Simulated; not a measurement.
# FeO3Sr, a composed functional: a self-consistent calculation at fixed positions

Program: an electronic-structure code (development build), plane waves with its own PAW datasets. The cell is a known structure type with other elements put in, then strained and with its atoms displaced. It was generated, and needn't be a real material.

## Input

Lengths are in Å, energies in eV and positions fractional. Keys for the starting density, mixing and convergence are left out.

```yaml
crystal:
  lattice:
    - [3.806608, -0.072369, 0.002234]
    - [-0.072369, 3.836562, -0.023102]
    - [0.002234, -0.023102, 3.810441]
  atoms:
    - { symbol: Fe, position: [0.525101, 0.51063, 0.502375], spin: 4.0 }
    - { symbol: O, position: [0.507599, 0.526557, 0.982534] }
    - { symbol: O, position: [0.992061, 0.522204, 0.500545] }
    - { symbol: O, position: [0.505021, 0.988596, 0.501461] }
    - { symbol: Sr, position: [0.995136, 0.994882, 0.011502] }
kpoints:
  mp_grid: { grid: [3, 3, 3], shift: [0, 0, 0] }
magnetization:
  spin_polarized: true
scf:
  occupations: { method: fermi_dirac }
hamiltonian:
  pseudopotentials: { kind: paw }
  xc:
    exchange: hjs_pbesol
    correlation: pbesol
    exx: { coeff: 0.292, omega: 0.23 }
basis:
  ecutwfc: 420
```

## Result

The hybrid ran on the mesh above. Its free energy and density were then corrected to a 5×5×5 mesh, by adding the change that a PBEsol run showed between the two meshes.

- Free energy: -9661.5369 eV per cell, -1932.3074 eV per atom (its zero depends on the PAW datasets)
- Valence electrons: 44
- k-points at the start of the run: 14
- Spin: collinear
- Total spin moment of the cell: about 3.9 μB

Electrons near each atom are the smooth valence density's integral over a sphere (radii in Å: Fe 1.40, O 0.95, Sr 1.40). The spheres may overlap, only waves up to 11 Å⁻¹ are summed, and the values aren't ionic charges. The spin moments are the program's own, from other spheres that don't overlap.

| Atom | Electrons | Spin moment, μB |
|---|---|---|
| Fe 1 | 16.86 | 3.36 |
| O 2 | 5.74 | 0.04 |
| O 3 | 5.75 | 0.06 |
| O 4 | 5.73 | 0.03 |
| Sr 5 | 8.08 | 0.00 |

Long-wave Fourier components of the smooth valence density, as the integral over the cell of the density times exp(-iG·r), in electrons:

| h k l | d, Å | Re | Im |
|---|---|---|---|
| 0 1 0 | 3.834 | -11.4 | 2.96 |
| 0 0 1 | 3.810 | -11.6 | 0.39 |
| 1 0 0 | 3.805 | -11.4 | 2.81 |
| 1 -1 0 | 2.753 | 10.4 | -0.84 |
| 0 1 -1 | 2.719 | 10.4 | 0.13 |
| 1 0 1 | 2.693 | 10.1 | -2.62 |
| 1 0 -1 | 2.691 | 10.2 | -0.74 |
| 0 1 1 | 2.687 | 10.1 | -1.64 |
| 1 1 0 | 2.651 | 9.75 | -2.75 |
| 1 -1 1 | 2.241 | 4.21 | 1.82 |
| 1 -1 -1 | 2.222 | 4.18 | 1.27 |
| 1 1 -1 | 2.184 | 4.03 | 1.05 |
| 1 1 1 | 2.168 | 4.18 | 1.56 |
| 0 2 0 | 1.917 | 18.1 | -2.21 |

This state isn't known to be the ground state. The atoms' spin moments are those before the correction to the finer mesh. A hybrid can settle in a wrong state on a partly filled d or f shell, so these values are doubtful.
